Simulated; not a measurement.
# TeLi2F6, PBE: a self-consistent calculation at fixed positions

Program: an electronic-structure code (development build), plane waves with its own PAW datasets. The cell is a known structure type with other elements put in, then strained and with its atoms displaced. It was generated, and needn't be a real material.

## Input

Lengths are in Å, energies in eV and positions fractional. Keys for the starting density, mixing and convergence are left out.

```yaml
crystal:
  lattice:
    - [2.520056, 4.303664, -0.067919]
    - [-2.593615, 4.346133, -5.1e-05]
    - [-0.063367, -0.036641, 5.053507]
  atoms:
    - { symbol: Te, position: [0.951295, 0.026569, 0.971935] }
    - { symbol: Li, position: [0.326951, 0.322021, 0.446805] }
    - { symbol: Li, position: [0.652951, 0.685647, 0.540626] }
    - { symbol: F, position: [0.023321, 0.336447, 0.244371] }
    - { symbol: F, position: [0.678301, 0.01227, 0.256453] }
    - { symbol: F, position: [0.331657, 0.610048, 0.241758] }
    - { symbol: F, position: [0.621051, 0.379035, 0.724432] }
    - { symbol: F, position: [0.26801, 0.003067, 0.69647] }
    - { symbol: F, position: [0.021787, 0.70184, 0.740905] }
kpoints:
  mp_grid: { grid: [4, 4, 4], shift: [0.5, 0.5, 0.0] }
magnetization:
  spin_polarized: false
scf:
  occupations: { method: fermi_dirac }
  lower_state_search: "off"
hamiltonian:
  pseudopotentials: { kind: paw }
  xc: pbe
basis:
  ecutwfc: 420
```

## Result

- Free energy: -12243.7472 eV per cell, -1360.4164 eV per atom (its zero depends on the PAW datasets)
- Energy extrapolated to zero smearing: -12243.7472 eV per cell
- Valence electrons: 64
- k-points at the start of the run: 32
- Spin: not polarised

Electrons near each atom are the smooth valence density's integral over a sphere (radii in Å: Te 1.40, Li 1.40, F 0.96). The spheres may overlap, only waves up to 11 Å⁻¹ are summed, and the values aren't ionic charges.

| Atom | Electrons |
|---|---|
| Te 1 | 14.03 |
| Li 2 | 4.02 |
| Li 3 | 3.10 |
| F 4 | 6.70 |
| F 5 | 6.72 |
| F 6 | 6.67 |
| F 7 | 6.70 |
| F 8 | 6.72 |
| F 9 | 6.75 |

Long-wave Fourier components of the smooth valence density, as its integral over the cell times exp(-iG·r), in electrons:

| h k l | d, Å | Re | Im |
|---|---|---|---|
| 0 0 1 | 5.052 | 4.57 | 1.34 |
| 0 1 0 | 4.434 | 7.62 | -2.27 |
| 1 0 0 | 4.368 | 10.2 | -0.31 |
| 1 1 0 | 4.324 | 13.1 | 4.65 |
| 0 1 1 | 3.357 | 5.52 | 1.85 |
| 1 0 -1 | 3.354 | 11.9 | 1.61 |
| 1 1 -1 | 3.310 | 7.79 | -3.48 |
| 0 1 -1 | 3.308 | 13.2 | -4.42 |
| 1 1 1 | 3.260 | 14.5 | 8.89 |
| 1 0 1 | 3.256 | 11.8 | 5.95 |
| 1 -1 0 | 2.556 | 2.92 | 3.33 |
| 1 2 0 | 2.530 | -5.22 | 0.29 |
| 0 0 2 | 2.526 | -18.0 | -2.69 |
| 2 1 0 | 2.493 | -5.64 | 1.46 |

This state isn't known to be the ground state.
